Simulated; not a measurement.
# Ge12Ca6Be12, a composed functional: a self-consistent calculation at fixed positions

Program: an electronic-structure code (development build), plane waves with its own PAW datasets. The cell is a slab in vacuum. It was generated, and needn't be a real material.

## Input

Lengths are in Å, energies in eV and positions fractional. Keys for the starting density, mixing and convergence are left out.

```yaml
crystal:
  lattice:
    - [10.594749, 0.0, 0.0]
    - [0.004594, -3.982202, 0.0]
    - [0.0, 0.0, 27.14986575]
  atoms:
    - { symbol: Ge, position: [0.735847, 0.251576, 0.39756505] }
    - { symbol: Ge, position: [0.877428, 0.259132, 0.53219166] }
    - { symbol: Ge, position: [0.016968, 0.254411, 0.66929089] }
    - { symbol: Ge, position: [0.438105, 0.748556, 0.36559519] }
    - { symbol: Ge, position: [0.577731, 0.752389, 0.50018301] }
    - { symbol: Ge, position: [0.722806, 0.759079, 0.63625963] }
    - { symbol: Ca, position: [0.266987, 0.258294, 0.31307706] }
    - { symbol: Ca, position: [0.410597, 0.2589, 0.44849778] }
    - { symbol: Ca, position: [0.551649, 0.252157, 0.58578249] }
    - { symbol: Ca, position: [0.764922, 0.753566, 0.31433664] }
    - { symbol: Ca, position: [0.905671, 0.753287, 0.44831865] }
    - { symbol: Ca, position: [0.044244, 0.754354, 0.58560336] }
    - { symbol: Be, position: [0.959945, 0.242084, 0.36191377] }
    - { symbol: Be, position: [0.100382, 0.260474, 0.4972005] }
    - { symbol: Be, position: [0.243692, 0.260615, 0.6339471] }
    - { symbol: Be, position: [0.215888, 0.739958, 0.40132053] }
    - { symbol: Be, position: [0.354818, 0.747501, 0.53731604] }
    - { symbol: Be, position: [0.495994, 0.764266, 0.67058363] }
    - { symbol: Ge, position: [0.050459, 0.751362, 0.34825441] }
    - { symbol: Ge, position: [0.194888, 0.756458, 0.48240568] }
    - { symbol: Ge, position: [0.331379, 0.752303, 0.61914029] }
    - { symbol: Ge, position: [0.122463, 0.249668, 0.41618799] }
    - { symbol: Ge, position: [0.264267, 0.259201, 0.55133649] }
    - { symbol: Ge, position: [0.402955, 0.256385, 0.68456246] }
    - { symbol: Be, position: [0.619309, 0.769455, 0.4160286] }
    - { symbol: Be, position: [0.760908, 0.756023, 0.54922143] }
    - { symbol: Be, position: [0.905234, 0.759421, 0.68692295] }
    - { symbol: Be, position: [0.552224, 0.252813, 0.34835879] }
    - { symbol: Be, position: [0.69299, 0.247425, 0.48291417] }
    - { symbol: Be, position: [0.831943, 0.264181, 0.61874183] }
kpoints:
  mp_grid: { grid: [2, 5, 1], shift: [0.0, 0.0, 0.0] }
magnetization:
  spin_polarized: false
scf:
  occupations: { method: fermi_dirac }
  lower_state_search: "off"
hamiltonian:
  pseudopotentials: { kind: paw }
  xc: { exchange: { rpw86: 0.29, b88: 0.71 }, correlation: pbe }
efield:
  axis: 3
  dipole_correction: true
basis:
  ecutwfc: 420
```

## Result

- Free energy: -63812.9877 eV per cell, -2127.0996 eV per atom (its zero depends on the PAW datasets)
- Energy extrapolated to zero smearing: -63812.8426 eV per cell
- Valence electrons: 252
- k-points at the start of the run: 6
- Spin: not polarised

Electrons near each atom are the smooth valence density's integral over a sphere (radii in Å: Ge 1.40, Ca 1.40, Be 1.31). The spheres may overlap, only waves up to 11 Å⁻¹ are summed, and the values aren't ionic charges.

| Atom | Electrons |
|---|---|
| Ge 1 | 13.15 |
| Ge 2 | 13.12 |
| Ge 3 | 12.90 |
| Ge 4 | 13.07 |
| Ge 5 | 13.15 |
| Ge 6 | 13.05 |
| Ca 7 | 8.41 |
| Ca 8 | 8.55 |
| Ca 9 | 8.55 |
| Ca 10 | 8.41 |
| Ca 11 | 8.56 |
| Ca 12 | 8.53 |
| Be 13 | 2.03 |
| Be 14 | 2.22 |
| Be 15 | 2.24 |
| Be 16 | 2.22 |
| Be 17 | 2.24 |
| Be 18 | 1.92 |
| Ge 19 | 13.11 |
| Ge 20 | 13.26 |
| Ge 21 | 13.24 |
| Ge 22 | 13.27 |
| Ge 23 | 13.25 |
| Ge 24 | 13.00 |
| Be 25 | 1.92 |
| Be 26 | 1.89 |
| Be 27 | 1.59 |
| Be 28 | 1.75 |
| Be 29 | 1.90 |
| Be 30 | 1.88 |

Long-wave Fourier components of the smooth valence density, as its integral over the cell times exp(-iG·r), in electrons:

| h k l | d, Å | Re | Im |
|---|---|---|---|
| 0 0 1 | 27.150 | -188 | 1.08 |
| 0 0 2 | 13.575 | 53.9 | -0.41 |
| 1 0 0 | 10.595 | 2.91 | -20.4 |
| 1 0 1 | 9.870 | 0.19 | 6.62 |
| 1 0 -1 | 9.870 | -5.77 | 22.2 |
| 0 0 3 | 9.050 | 41.1 | -2.02 |
| 1 0 2 | 8.352 | -0.27 | 6.17 |
| 1 0 -2 | 8.352 | 4.51 | -12.2 |
| 1 0 3 | 6.881 | -0.98 | -7.18 |
| 1 0 -3 | 6.881 | -0.90 | 2.07 |
| 0 0 4 | 6.787 | -44.5 | 3.55 |
| 1 0 4 | 5.715 | 0.44 | -0.80 |
| 1 0 -4 | 5.715 | 0.19 | -0.69 |
| 0 0 5 | 5.430 | -2.96 | -1.38 |

This state isn't known to be the ground state.
